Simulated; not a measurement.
# Ca4Si6Ag2, r2SCAN: a self-consistent calculation at fixed positions

Program: an electronic-structure code (development build), plane waves with its own PAW datasets. The cell is disordered. It was generated, and needn't be a real material.

## Input

Lengths are in Å, energies in eV and positions fractional. Keys for the starting density, mixing and convergence are left out.

```yaml
crystal:
  lattice:
    - [5.520648, 0.175703, -1.374967]
    - [-0.105334, 6.795946, 0.803035]
    - [0.93963, 0.851761, 6.875153]
  atoms:
    - { symbol: Ca, position: [0.862003, 0.283777, 0.334946] }
    - { symbol: Ca, position: [0.559156, 0.979992, 0.043867] }
    - { symbol: Ca, position: [0.997332, 0.452141, 0.74327] }
    - { symbol: Ca, position: [0.37113, 0.046943, 0.445603] }
    - { symbol: Si, position: [0.3332, 0.745633, 0.79671] }
    - { symbol: Si, position: [0.634495, 0.69442, 0.445249] }
    - { symbol: Si, position: [0.351785, 0.348628, 0.072856] }
    - { symbol: Si, position: [0.732781, 0.606157, 0.999591] }
    - { symbol: Si, position: [0.057061, 0.012608, 0.11334] }
    - { symbol: Si, position: [0.03304, 0.678668, 0.345888] }
    - { symbol: Ag, position: [0.490866, 0.34736, 0.695266] }
    - { symbol: Ag, position: [0.924716, 0.983008, 0.745384] }
kpoints:
  mp_grid: { grid: [3, 3, 3], shift: [0.5, 0.0, 0.5] }
magnetization:
  spin_polarized: false
scf:
  occupations: { method: fermi_dirac, width: 0.149 }
  lower_state_search: "off"
hamiltonian:
  pseudopotentials: { kind: paw }
  xc: r2scan
basis:
  ecutwfc: 500
```

## Result

- Free energy: -26326.6397 eV per cell, -2193.8866 eV per atom (its zero depends on the PAW datasets)
- Energy extrapolated to zero smearing: -26326.4334 eV per cell
- Valence electrons: 102
- k-points at the start of the run: 14
- Spin: not polarised

Electrons near each atom are the smooth valence density's integral over a sphere (radii in Å: Ca 1.40, Si 1.40, Ag 1.40). The spheres may overlap, only waves up to 11 Å⁻¹ are summed, and the values aren't ionic charges.

| Atom | Electrons |
|---|---|
| Ca 1 | 8.52 |
| Ca 2 | 8.63 |
| Ca 3 | 8.61 |
| Ca 4 | 8.59 |
| Si 5 | 3.08 |
| Si 6 | 3.10 |
| Si 7 | 3.11 |
| Si 8 | 3.09 |
| Si 9 | 3.29 |
| Si 10 | 3.15 |
| Ag 11 | 18.08 |
| Ag 12 | 18.04 |

Long-wave Fourier components of the smooth valence density, as its integral over the cell times exp(-iG·r), in electrons:

| h k l | d, Å | Re | Im |
|---|---|---|---|
| 0 0 1 | 6.760 | -6.34 | 25.7 |
| 0 1 0 | 6.653 | 10.4 | -16.7 |
| 1 0 0 | 5.661 | -1.48 | 8.70 |
| 0 1 1 | 5.419 | 9.78 | 4.95 |
| 1 0 -1 | 4.580 | 2.28 | 0.09 |
| 1 1 0 | 4.337 | 5.79 | 10.3 |
| 1 -1 0 | 4.286 | 5.74 | -6.10 |
| 0 1 -1 | 4.268 | -1.17 | 10.4 |
| 1 0 1 | 4.135 | -1.59 | 5.72 |
| 1 -1 -1 | 4.066 | -3.01 | -10.9 |
| 1 1 1 | 3.779 | -25.0 | 17.2 |
| 1 1 -1 | 3.534 | 16.0 | -11.4 |
| 0 0 2 | 3.380 | -21.5 | -3.66 |
| 0 1 2 | 3.347 | 2.74 | 13.1 |

This state isn't known to be the ground state.
